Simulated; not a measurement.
# Ge2ThRu2, PBE: a self-consistent calculation at fixed positions

Program: an electronic-structure code (development build), plane waves with its own PAW datasets. The cell matches entry 1539361 of the Crystallography Open Database, at 0.997 times its volume per atom.

## Input

Lengths are in Å, energies in eV and positions fractional. Keys for the starting density, mixing and convergence are left out.

```yaml
crystal:
  lattice:
    - [0.0, 4.259785, 0.0]
    - [4.259785, 0.0, 0.0]
    - [2.129893, 2.129893, -4.966087]
  atoms:
    - { symbol: Ge, position: [0.375, 0.375, 0.25] }
    - { symbol: Ge, position: [0.625, 0.625, 0.75] }
    - { symbol: Th, position: [0.0, 0.0, 0.0] }
    - { symbol: Ru, position: [0.75, 0.25, 0.5] }
    - { symbol: Ru, position: [0.25, 0.75, 0.5] }
kpoints:
  mp_grid: { grid: [5, 5, 4], shift: [0.0, 0.0, 0.0] }
magnetization:
  spin_polarized: false
scf:
  occupations: { method: fermi_dirac }
  lower_state_search: "off"
hamiltonian:
  pseudopotentials: { kind: paw }
  xc: pbe
basis:
  ecutwfc: 420
```

## Result

- Free energy: -33584.3710 eV per cell, -6716.8742 eV per atom (its zero depends on the PAW datasets)
- Energy extrapolated to zero smearing: -33584.3267 eV per cell
- Valence electrons: 72
- k-points at the start of the run: 33
- Spin: not polarised

Electrons near each atom are the smooth valence density's integral over a sphere (radii in Å: Ge 1.40, Th 1.40, Ru 1.40). The spheres may overlap, only waves up to 11 Å⁻¹ are summed, and the values aren't ionic charges.

| Atom | Electrons |
|---|---|
| Ge 1 | 13.52 |
| Ge 2 | 13.52 |
| Th 3 | 8.48 |
| Ru 4 | 15.39 |
| Ru 5 | 15.39 |

Long-wave Fourier components of the smooth valence density, as its integral over the cell times exp(-iG·r), in electrons:

| h k l | d, Å | Re | Im |
|---|---|---|---|
| 0 0 1 | 4.966 | -18.8 | 0.00 |
| 0 1 0 | 3.915 | -9.68 | 0.00 |
| 0 1 1 | 3.915 | -9.68 | 0.00 |
| 1 0 0 | 3.915 | -9.68 | 0.00 |
| 1 0 1 | 3.915 | -9.68 | 0.00 |
| 1 1 1 | 3.012 | 3.74 | 0.00 |
| 1 -1 0 | 3.012 | 3.74 | 0.00 |
| 0 1 2 | 2.614 | 15.3 | 0.00 |
| 0 1 -1 | 2.614 | 15.3 | 0.00 |
| 1 0 2 | 2.614 | 15.3 | 0.00 |
| 1 0 -1 | 2.614 | 15.3 | 0.00 |
| 1 1 0 | 2.575 | 19.1 | 0.00 |
| 1 1 2 | 2.575 | 19.1 | 0.00 |
| 1 -1 1 | 2.575 | 19.1 | 0.00 |

This state isn't known to be the ground state.
